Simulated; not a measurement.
# Sn8H4, PBE: a self-consistent calculation at fixed positions

Program: an electronic-structure code (development build), plane waves with its own PAW datasets. The cell is a known structure type with other elements put in, at an estimated volume. It was generated, and needn't be a real material.

## Input

Lengths are in Å, energies in eV and positions fractional. Keys for the starting density, mixing and convergence are left out.

```yaml
crystal:
  lattice:
    - [6.58648, 0.0, 0.0]
    - [0.0, 3.583469, 0.0]
    - [0.0, 0.0, 8.911425]
  atoms:
    - { symbol: Sn, position: [0.865, 0.25, 0.0407] }
    - { symbol: Sn, position: [0.635, 0.75, 0.5407] }
    - { symbol: Sn, position: [0.365, 0.25, 0.4593] }
    - { symbol: Sn, position: [0.135, 0.75, 0.9593] }
    - { symbol: H, position: [0.2498, 0.25, 0.1716] }
    - { symbol: H, position: [0.2502, 0.75, 0.6716] }
    - { symbol: H, position: [0.7498, 0.25, 0.3284] }
    - { symbol: H, position: [0.7502, 0.75, 0.8284] }
    - { symbol: Sn, position: [0.9369, 0.25, 0.6319] }
    - { symbol: Sn, position: [0.5631, 0.75, 0.1319] }
    - { symbol: Sn, position: [0.4369, 0.25, 0.8681] }
    - { symbol: Sn, position: [0.0631, 0.75, 0.3681] }
kpoints:
  mp_grid: { grid: [3, 5, 2], shift: [0.0, 0.0, 0.0] }
magnetization:
  spin_polarized: false
scf:
  occupations: { method: fermi_dirac }
  lower_state_search: "off"
hamiltonian:
  pseudopotentials: { kind: paw }
  xc: pbe
basis:
  ecutwfc: 420
```

## Result

- Free energy: -48247.3960 eV per cell, -4020.6163 eV per atom (its zero depends on the PAW datasets)
- Energy extrapolated to zero smearing: -48247.3247 eV per cell
- Valence electrons: 116
- k-points at the start of the run: 12
- Spin: not polarised

Electrons near each atom are the smooth valence density's integral over a sphere (radii in Å: Sn 1.40, H 0.66). The spheres may overlap, only waves up to 11 Å⁻¹ are summed, and the values aren't ionic charges.

| Atom | Electrons |
|---|---|
| Sn 1 | 12.45 |
| Sn 2 | 12.45 |
| Sn 3 | 12.45 |
| Sn 4 | 12.45 |
| H 5 | 0.53 |
| H 6 | 0.53 |
| H 7 | 0.53 |
| H 8 | 0.53 |
| Sn 9 | 12.25 |
| Sn 10 | 12.25 |
| Sn 11 | 12.25 |
| Sn 12 | 12.25 |

Long-wave Fourier components of the smooth valence density, as its integral over the cell times exp(-iG·r), in electrons:

| h k l | d, Å | Re | Im |
|---|---|---|---|
| 1 0 1 | 5.297 | 0.75 | 0.00 |
| 1 0 -1 | 5.297 | 0.75 | 0.00 |
| 0 0 2 | 4.456 | 31.4 | 0.00 |
| 1 0 2 | 3.691 | 26.0 | 0.00 |
| 1 0 -2 | 3.691 | -26.0 | 0.00 |
| 0 1 1 | 3.325 | 14.5 | 0.00 |
| 0 1 -1 | 3.325 | -14.5 | 0.00 |
| 2 0 0 | 3.293 | 17.2 | 0.00 |
| 2 0 1 | 3.089 | -9.10 | 0.00 |
| 2 0 -1 | 3.089 | 9.10 | 0.00 |
| 1 1 1 | 2.968 | 13.6 | 0.00 |
| 1 1 -1 | 2.968 | 13.6 | 0.00 |
| 1 -1 1 | 2.968 | -13.6 | 0.00 |
| 1 -1 -1 | 2.968 | -13.6 | 0.00 |

This state isn't known to be the ground state.
